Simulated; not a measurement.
# ZnCdNb4N4, PBE: a self-consistent calculation at fixed positions

Program: an electronic-structure code (development build), plane waves with its own PAW datasets. The cell is a crystal's, with a point defect. It was generated, and needn't be a real material.

## Input

Lengths are in Å, energies in eV and positions fractional. Keys for the starting density, mixing and convergence are left out.

```yaml
crystal:
  lattice:
    - [-1.649188, 1.656009, 5.843542]
    - [3.314588, 0.000483, 0.004453]
    - [0.000966, 6.628107, -0.000879]
  atoms:
    - { symbol: Zn, position: [0.016498, 0.01452, 0.988577] }
    - { symbol: Cd, position: [0.009535, 0.040101, 0.489782] }
    - { symbol: Nb, position: [0.650078, 0.32341, 0.340869] }
    - { symbol: Nb, position: [0.68598, 0.324894, 0.832394] }
    - { symbol: Nb, position: [0.334127, 0.663801, 0.169019] }
    - { symbol: Nb, position: [0.325495, 0.664318, 0.65728] }
    - { symbol: "N", position: [0.310311, 0.162007, 0.913914] }
    - { symbol: "N", position: [0.305865, 0.128641, 0.419012] }
    - { symbol: "N", position: [0.698635, 0.882689, 0.579847] }
    - { symbol: "N", position: [0.694934, 0.837437, 0.089887] }
kpoints:
  mp_grid: { grid: [3, 6, 3], shift: [0.5, 0.0, 0.5] }
magnetization:
  spin_polarized: false
scf:
  occupations: { method: fermi_dirac }
  lower_state_search: "off"
hamiltonian:
  pseudopotentials: { kind: paw }
  xc: pbe
basis:
  ecutwfc: 420
```

## Result

- Free energy: -31317.5474 eV per cell, -3131.7547 eV per atom (its zero depends on the PAW datasets)
- Energy extrapolated to zero smearing: -31317.4397 eV per cell
- Valence electrons: 104
- k-points at the start of the run: 28
- Spin: not polarised

Electrons near each atom are the smooth valence density's integral over a sphere (radii in Å: Zn 1.40, Cd 1.40, Nb 1.40, N 1.02). The spheres may overlap, only waves up to 11 Å⁻¹ are summed, and the values aren't ionic charges.

| Atom | Electrons |
|---|---|
| Zn 1 | 12.28 |
| Cd 2 | 20.05 |
| Nb 3 | 11.59 |
| Nb 4 | 11.35 |
| Nb 5 | 11.49 |
| Nb 6 | 11.45 |
| N 7 | 5.02 |
| N 8 | 5.29 |
| N 9 | 5.09 |
| N 10 | 4.95 |

Long-wave Fourier components of the smooth valence density, as its integral over the cell times exp(-iG·r), in electrons:

| h k l | d, Å | Re | Im |
|---|---|---|---|
| 0 0 1 | 6.377 | -8.55 | -0.60 |
| 1 0 0 | 5.846 | 1.45 | -2.34 |
| 1 0 1 | 5.049 | -6.50 | 2.62 |
| 1 0 -1 | 3.822 | -4.10 | -0.96 |
| 0 1 0 | 3.191 | 17.0 | -4.97 |
| 0 0 2 | 3.189 | 16.0 | 2.99 |
| 1 0 2 | 3.188 | 15.9 | 0.92 |
| 1 -1 0 | 3.187 | 14.3 | 3.11 |
| 2 0 1 | 2.983 | -6.28 | -2.03 |
| 0 1 1 | 2.942 | -4.49 | 2.37 |
| 1 -1 1 | 2.940 | -3.87 | -4.10 |
| 2 0 0 | 2.923 | -2.20 | -2.91 |
| 0 1 -1 | 2.773 | -6.01 | 2.61 |
| 1 -1 -1 | 2.769 | -3.37 | -0.72 |

This state isn't known to be the ground state.
